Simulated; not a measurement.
# Os4Li2, r2SCAN +U with spin-orbit coupling: a self-consistent calculation at fixed positions

Program: an electronic-structure code (development build), plane waves with its own PAW datasets. The cell is a known structure type with other elements put in, at an estimated volume. It was generated, and needn't be a real material.

## Input

Lengths are in Å, energies in eV and positions fractional. Keys for the starting density, mixing and convergence are left out.

```yaml
crystal:
  lattice:
    - [0.0, 3.352568, 3.352568]
    - [3.352568, 0.0, 3.352568]
    - [3.352568, 3.352568, 0.0]
  atoms:
    - { symbol: Os, position: [0.625, 0.625, 0.625], spin: 2, spin_axis: [0.70711, 0.70711, 0.0] }
    - { symbol: Os, position: [0.125, 0.625, 0.625], spin: 2, spin_axis: [0.70711, 0.70711, 0.0] }
    - { symbol: Os, position: [0.625, 0.625, 0.125], spin: 2, spin_axis: [0.70711, 0.70711, 0.0] }
    - { symbol: Os, position: [0.625, 0.125, 0.625], spin: 2, spin_axis: [0.70711, 0.70711, 0.0] }
    - { symbol: Li, position: [0.0, 0.0, 0.0] }
    - { symbol: Li, position: [0.25, 0.25, 0.25] }
kpoints:
  mp_grid: { grid: [5, 5, 5], shift: [0.0, 0.0, 0.0] }
magnetization:
  noncollinear: true
  spin_orbit: true
scf:
  occupations: { method: fermi_dirac }
hamiltonian:
  pseudopotentials: { kind: paw_fr }
  xc: r2scan
  hubbard:
    projectors: all-electron-ortho-atomic
    sites: [{ species: Os, l: d, u_eff: 1.83 }]
basis:
  ecutwfc: 500
```

## Result

- Free energy: -45888.0687 eV per cell, -7648.0115 eV per atom (its zero depends on the PAW datasets)
- Energy extrapolated to zero smearing: -45888.0033 eV per cell
- Valence electrons: 70
- k-points at the start of the run: 27
- Spin: spinor wavefunctions, with every site's spin moment under 0.01 μB

Electrons near each atom are the smooth valence density's integral over a sphere (radii in Å: Os 1.40, Li 1.40). The spheres may overlap, only waves up to 11 Å⁻¹ are summed, and the values aren't ionic charges.

| Atom | Electrons |
|---|---|
| Os 1 | 16.00 |
| Os 2 | 16.00 |
| Os 3 | 16.00 |
| Os 4 | 16.00 |
| Li 5 | 3.30 |
| Li 6 | 3.30 |

Eigenvalues of the Hubbard occupation matrices (spin and orbital together):

- Os 1 5d: 0.63 0.63 0.65 0.65 0.70 0.70 0.75 0.75 0.81 0.81
- Os 2 5d: 0.63 0.63 0.65 0.65 0.70 0.70 0.75 0.75 0.81 0.81
- Os 3 5d: 0.63 0.63 0.65 0.65 0.70 0.70 0.75 0.75 0.81 0.81
- Os 4 5d: 0.63 0.63 0.65 0.65 0.70 0.70 0.75 0.75 0.81 0.81

Long-wave Fourier components of the smooth valence density, as its integral over the cell times exp(-iG·r), in electrons:

| h k l | d, Å | Re | Im |
|---|---|---|---|
| 0 0 1 | 3.871 | -13.7 | 13.7 |
| 0 1 0 | 3.871 | -13.7 | 13.7 |
| 1 0 0 | 3.871 | -13.7 | 13.7 |
| 1 1 1 | 3.871 | -13.7 | -13.7 |
| 0 1 -1 | 2.371 | 3.24 | 0.00 |
| 1 0 -1 | 2.371 | 3.24 | 0.00 |
| 1 1 2 | 2.371 | 3.24 | 0.00 |
| 1 2 1 | 2.371 | 3.24 | 0.00 |
| 1 -1 0 | 2.371 | 3.24 | 0.00 |
| 2 1 1 | 2.371 | 3.24 | 0.00 |
| 0 1 2 | 2.022 | 8.84 | 8.84 |
| 0 2 1 | 2.022 | 8.84 | 8.84 |
| 1 0 2 | 2.022 | 8.84 | 8.84 |
| 1 1 -1 | 2.022 | 8.84 | -8.84 |

This state isn't known to be the ground state.
